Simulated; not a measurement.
# K2NaF6Mo, r2SCAN: a self-consistent calculation at fixed positions

Program: an electronic-structure code (development build), plane waves with its own PAW datasets. The cell matches entry 1527543 of the Crystallography Open Database, at 1.035 times its volume per atom.

## Input

Lengths are in Å, energies in eV and positions fractional. Keys for the starting density, mixing and convergence are left out.

```yaml
crystal:
  lattice:
    - [0.0, 4.29980788, 4.29980788]
    - [4.29980788, 0.0, 4.29980788]
    - [4.29980788, 4.29980788, 0.0]
  atoms:
    - { symbol: K, position: [0.25, 0.25, 0.25] }
    - { symbol: K, position: [0.75, 0.75, 0.75] }
    - { symbol: Na, position: [0.5, 0.5, 0.5] }
    - { symbol: F, position: [0.76, 0.24, 0.24] }
    - { symbol: F, position: [0.24, 0.76, 0.24] }
    - { symbol: F, position: [0.24, 0.76, 0.76] }
    - { symbol: F, position: [0.76, 0.24, 0.76] }
    - { symbol: F, position: [0.24, 0.24, 0.76] }
    - { symbol: F, position: [0.76, 0.76, 0.24] }
    - { symbol: Mo, position: [0.0, 0.0, 0.0] }
kpoints:
  mp_grid: { grid: [4, 4, 4], shift: [0.0, 0.0, 0.0] }
magnetization:
  spin_polarized: false
scf:
  occupations: { method: fermi_dirac, width: 0.0105 }
  lower_state_search: "off"
hamiltonian:
  pseudopotentials: { kind: paw }
  xc: r2scan
basis:
  ecutwfc: 500
```

## Result

- Free energy: -14409.2059 eV per cell, -1440.9206 eV per atom (its zero depends on the PAW datasets)
- Energy extrapolated to zero smearing: -14409.1954 eV per cell
- Valence electrons: 83
- k-points at the start of the run: 8
- Spin: not polarised

Electrons near each atom are the smooth valence density's integral over a sphere (radii in Å: K 1.40, Na 1.40, F 0.96, Mo 1.40). The spheres may overlap, only waves up to 11 Å⁻¹ are summed, and the values aren't ionic charges.

| Atom | Electrons |
|---|---|
| K 1 | 7.79 |
| K 2 | 7.79 |
| Na 3 | 8.51 |
| F 4 | 6.74 |
| F 5 | 6.74 |
| F 6 | 6.74 |
| F 7 | 6.74 |
| F 8 | 6.74 |
| F 9 | 6.74 |
| Mo 10 | 12.73 |

Long-wave Fourier components of the smooth valence density, as its integral over the cell times exp(-iG·r), in electrons:

| h k l | d, Å | Re | Im |
|---|---|---|---|
| 0 0 1 | 4.965 | 5.42 | 0.00 |
| 0 1 0 | 4.965 | 5.42 | 0.00 |
| 1 0 0 | 4.965 | 5.42 | 0.00 |
| 1 1 1 | 4.965 | 5.42 | 0.00 |
| 0 1 1 | 4.300 | 17.4 | 0.00 |
| 1 0 1 | 4.300 | 17.4 | 0.00 |
| 1 1 0 | 4.300 | 17.4 | 0.00 |
| 0 1 -1 | 3.040 | 13.7 | 0.00 |
| 1 0 -1 | 3.040 | 13.7 | 0.00 |
| 1 1 2 | 3.040 | 13.7 | 0.00 |
| 1 2 1 | 3.040 | 13.7 | 0.00 |
| 1 -1 0 | 3.040 | 13.7 | 0.00 |
| 2 1 1 | 3.040 | 13.7 | 0.00 |
| 0 1 2 | 2.593 | -0.35 | 0.00 |

This state isn't known to be the ground state.
